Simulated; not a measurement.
# Sb3Pd3Mn3, a composed functional: a self-consistent calculation at fixed positions

Program: an electronic-structure code (development build), plane waves with its own PAW datasets. The cell is a known structure type with other elements put in, then strained and with its atoms displaced. It was generated, and needn't be a real material.

## Input

Lengths are in Å, energies in eV and positions fractional. Keys for the starting density, mixing and convergence are left out.

```yaml
crystal:
  lattice:
    - [3.571667, 6.389524, 0.030907]
    - [-3.520889, 6.360207, -0.09145]
    - [0.065924, -0.018833, 3.737174]
  atoms:
    - { symbol: Sb, position: [0.32116, 0.321003, 0.987252] }
    - { symbol: Sb, position: [0.707863, 0.637031, 0.930935] }
    - { symbol: Sb, position: [0.00937, 0.979551, 0.539226] }
    - { symbol: Pd, position: [0.265878, 0.751317, 0.019487] }
    - { symbol: Pd, position: [0.720173, 0.002979, 0.00715] }
    - { symbol: Pd, position: [0.991427, 0.282169, 0.967947] }
    - { symbol: Mn, position: [0.577067, 0.410738, 0.556549] }
    - { symbol: Mn, position: [0.382796, 0.984744, 0.496578] }
    - { symbol: Mn, position: [0.974867, 0.587215, 0.508554] }
kpoints:
  mp_grid: { grid: [3, 3, 5], shift: [0.0, 0.5, 0.0] }
magnetization:
  spin_polarized: false
scf:
  occupations: { method: methfessel_paxton, width: 0.0971 }
  lower_state_search: "off"
hamiltonian:
  pseudopotentials: { kind: paw }
  xc: { exchange: { rpw86: 0.59, b88: 0.41 }, correlation: pbe }
basis:
  ecutwfc: 420
```

## Result

- Free energy: -52330.1966 eV per cell, -5814.4663 eV per atom (its zero depends on the PAW datasets)
- Energy extrapolated to zero smearing: -52330.1970 eV per cell
- Valence electrons: 144
- k-points at the start of the run: 23
- Spin: not polarised

Electrons near each atom are the smooth valence density's integral over a sphere (radii in Å: Sb 1.40, Pd 1.40, Mn 1.40). The spheres may overlap, only waves up to 11 Å⁻¹ are summed, and the values aren't ionic charges.

| Atom | Electrons |
|---|---|
| Sb 1 | 13.20 |
| Sb 2 | 13.48 |
| Sb 3 | 13.29 |
| Pd 4 | 17.37 |
| Pd 5 | 17.30 |
| Pd 6 | 17.56 |
| Mn 7 | 14.09 |
| Mn 8 | 14.11 |
| Mn 9 | 14.38 |

Long-wave Fourier components of the smooth valence density, as its integral over the cell times exp(-iG·r), in electrons:

| h k l | d, Å | Re | Im |
|---|---|---|---|
| 1 1 0 | 6.375 | 0.28 | -5.39 |
| 1 0 0 | 6.218 | 6.75 | 0.08 |
| 0 1 0 | 6.174 | 2.24 | 0.99 |
| 0 0 1 | 3.735 | 15.4 | 12.7 |
| 2 1 0 | 3.658 | -8.54 | -13.1 |
| 1 2 0 | 3.631 | 7.83 | 11.0 |
| 1 -1 0 | 3.545 | -2.25 | -3.67 |
| 0 1 -1 | 3.247 | -4.62 | 1.43 |
| 1 0 1 | 3.239 | -6.68 | 2.78 |
| 1 1 -1 | 3.237 | -8.89 | 0.43 |
| 1 1 1 | 3.209 | 0.50 | 2.84 |
| 2 2 0 | 3.187 | 9.79 | 2.57 |
| 1 0 -1 | 3.166 | 5.59 | 0.71 |
| 0 1 1 | 3.147 | 1.50 | -9.77 |

This state isn't known to be the ground state.
